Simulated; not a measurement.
# Te2Cu3O6Br2Se, PBE: a self-consistent calculation at fixed positions

Program: an electronic-structure code (development build), plane waves with its own PAW datasets. The cell is a crystal's, with a point defect. It was generated, and needn't be a real material.

## Input

Lengths are in Å, energies in eV and positions fractional. Keys for the starting density, mixing and convergence are left out.

```yaml
crystal:
  lattice:
    - [-8.26561, 0.222051, -0.048578]
    - [-1.292353, -3.13805, 4.473291]
    - [-1.462363, 3.249152, 4.498482]
  atoms:
    - { symbol: Te, position: [0.768513, 0.65019, 0.660278] }
    - { symbol: Te, position: [0.23483, 0.330952, 0.35193] }
    - { symbol: Cu, position: [0.643333, 0.083634, 0.082621], spin: 1.0 }
    - { symbol: Cu, position: [0.36126, 0.911702, 0.911958], spin: 1.0 }
    - { symbol: O, position: [0.63394, 0.374257, 0.779355] }
    - { symbol: O, position: [0.360159, 0.219615, 0.605387] }
    - { symbol: O, position: [0.375459, 0.586953, 0.239142] }
    - { symbol: O, position: [0.636422, 0.775617, 0.397218] }
    - { symbol: Cu, position: [0.500466, 0.50619, 0.506406], spin: -1.0 }
    - { symbol: O, position: [0.371154, 0.123984, 0.146501] }
    - { symbol: O, position: [0.615701, 0.865098, 0.870892] }
    - { symbol: Br, position: [0.860277, 0.204478, 0.233007] }
    - { symbol: Br, position: [0.135554, 0.795014, 0.777704] }
    - { symbol: Se, position: [0.148941, 0.846613, 0.300665] }
kpoints:
  mp_grid: { grid: [3, 4, 4], shift: [0.0, 0.0, 0.0] }
magnetization:
  spin_polarized: true
scf:
  occupations: { method: tetrahedron }
hamiltonian:
  pseudopotentials: { kind: paw }
  xc: pbe
total_charge: 1
basis:
  ecutwfc: 420
```

## Result

- Free energy: -48273.8806 eV per cell, -3448.1343 eV per atom (its zero depends on the PAW datasets)
- Valence electrons: 154
- k-points at the start of the run: 26
- Spin: collinear
- Total spin moment of the cell: about 0.1 μB

Electrons near each atom are the smooth valence density's integral over a sphere (radii in Å: Te 1.40, Cu 1.40, O 0.95, Br 1.40, Se 1.40). The spheres may overlap, only waves up to 11 Å⁻¹ are summed, and the values aren't ionic charges. The spin moments are the program's own, from other spheres that don't overlap.

| Atom | Electrons | Spin moment, μB |
|---|---|---|
| Te 1 | 14.34 | 0.00 |
| Te 2 | 14.78 | 0.00 |
| Cu 3 | 18.68 | 0.26 |
| Cu 4 | 18.79 | 0.02 |
| O 5 | 5.70 | 0.00 |
| O 6 | 5.75 | -0.03 |
| O 7 | 5.76 | -0.02 |
| O 8 | 5.70 | -0.01 |
| Cu 9 | 18.94 | -0.29 |
| O 10 | 5.63 | 0.05 |
| O 11 | 5.59 | 0.02 |
| Br 12 | 5.99 | 0.02 |
| Br 13 | 6.03 | -0.01 |
| Se 14 | 14.87 | 0.02 |

Long-wave Fourier components of the smooth valence density, as its integral over the cell times exp(-iG·r), in electrons:

| h k l | d, Å | Re | Im |
|---|---|---|---|
| 1 0 0 | 7.909 | -44.9 | -11.7 |
| 0 0 1 | 5.223 | -5.17 | -11.6 |
| 0 1 0 | 5.182 | 10.3 | 10.7 |
| 1 0 1 | 4.844 | -23.1 | -3.20 |
| 1 1 0 | 4.609 | 2.57 | -1.33 |
| 1 1 1 | 4.502 | 11.0 | -10.6 |
| 0 1 1 | 4.494 | 31.3 | -10.7 |
| 1 -1 0 | 4.104 | 2.32 | -11.9 |
| 1 0 -1 | 3.995 | 12.2 | 12.3 |
| 2 0 0 | 3.954 | -19.1 | -11.5 |
| 2 0 1 | 3.523 | -18.6 | 6.30 |
| 2 1 1 | 3.511 | -17.4 | -5.18 |
| 1 -1 -1 | 3.499 | -71.1 | 1.73 |
| 2 1 0 | 3.354 | -5.00 | -6.67 |

This state isn't known to be the ground state.
